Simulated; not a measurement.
# Tl2Se4Ga2, r2SCAN: a self-consistent calculation at fixed positions

Program: an electronic-structure code (development build), plane waves with its own PAW datasets. The cell is a crystal's, with a point defect. It was generated, and needn't be a real material. It carries a charge of -2 e.

## Input

Lengths are in Å, energies in eV and positions fractional. Keys for the starting density, mixing and convergence are left out.

```yaml
crystal:
  lattice:
    - [0.009465, 0.020034, 6.487641]
    - [4.066445, -4.029681, 3.237189]
    - [4.048933, 4.021634, -3.225311]
  atoms:
    - { symbol: Tl, position: [0.252614, 0.997534, 0.001177] }
    - { symbol: Tl, position: [0.756941, 0.988915, 0.000865] }
    - { symbol: Se, position: [0.745577, 0.503944, 0.487386] }
    - { symbol: Ga, position: [0.250385, 0.506857, 0.511367] }
    - { symbol: Se, position: [0.652942, 0.496271, 0.802732] }
    - { symbol: Se, position: [0.155061, 0.187108, 0.505421] }
    - { symbol: Se, position: [0.355123, 0.507805, 0.19529] }
    - { symbol: Ga, position: [0.85301, 0.805611, 0.499578] }
kpoints:
  mp_grid: { grid: [4, 3, 3], shift: [0.0, 0.5, 0.5] }
magnetization:
  spin_polarized: false
scf:
  occupations: { method: gaussian, width: 0.114 }
  lower_state_search: "off"
hamiltonian:
  pseudopotentials: { kind: paw }
  xc: r2scan
total_charge: -2
basis:
  ecutwfc: 500
```

## Result

- Free energy: -52392.7289 eV per cell, -6549.0911 eV per atom (its zero depends on the PAW datasets)
- Energy extrapolated to zero smearing: -52392.7201 eV per cell
- Valence electrons: 118
- k-points at the start of the run: 19
- Spin: not polarised

Electrons near each atom are the smooth valence density's integral over a sphere (radii in Å: Tl 1.40, Se 1.40, Ga 1.40). The spheres may overlap, only waves up to 11 Å⁻¹ are summed, and the values aren't ionic charges.

| Atom | Electrons |
|---|---|
| Tl 1 | 11.24 |
| Tl 2 | 11.24 |
| Se 3 | 15.39 |
| Ga 4 | 12.39 |
| Se 5 | 15.23 |
| Se 6 | 15.17 |
| Se 7 | 15.24 |
| Ga 8 | 12.20 |

Long-wave Fourier components of the smooth valence density, as the integral over the cell of the density times exp(-iG·r), in electrons:

| h k l | d, Å | Re | Im |
|---|---|---|---|
| 0 1 0 | 5.729 | -23.3 | -0.09 |
| 0 0 1 | 5.717 | -20.6 | 0.10 |
| 1 1 0 | 5.075 | 3.75 | -5.19 |
| 1 0 0 | 5.072 | -1.95 | 0.54 |
| 1 0 -1 | 5.060 | -0.63 | -0.83 |
| 1 1 -1 | 5.041 | -0.32 | 5.30 |
| 0 1 1 | 4.058 | 25.1 | 2.26 |
| 0 1 -1 | 4.036 | 22.4 | 1.81 |
| 2 1 -1 | 3.244 | 8.16 | -1.21 |
| 1 1 1 | 3.170 | 30.8 | 2.57 |
| 1 -1 -1 | 3.167 | -31.2 | 2.24 |
| 1 2 0 | 3.166 | -36.1 | 2.61 |
| 1 -1 0 | 3.164 | 33.4 | -2.58 |
| 1 0 1 | 3.164 | -31.2 | 0.66 |

This state isn't known to be the ground state.
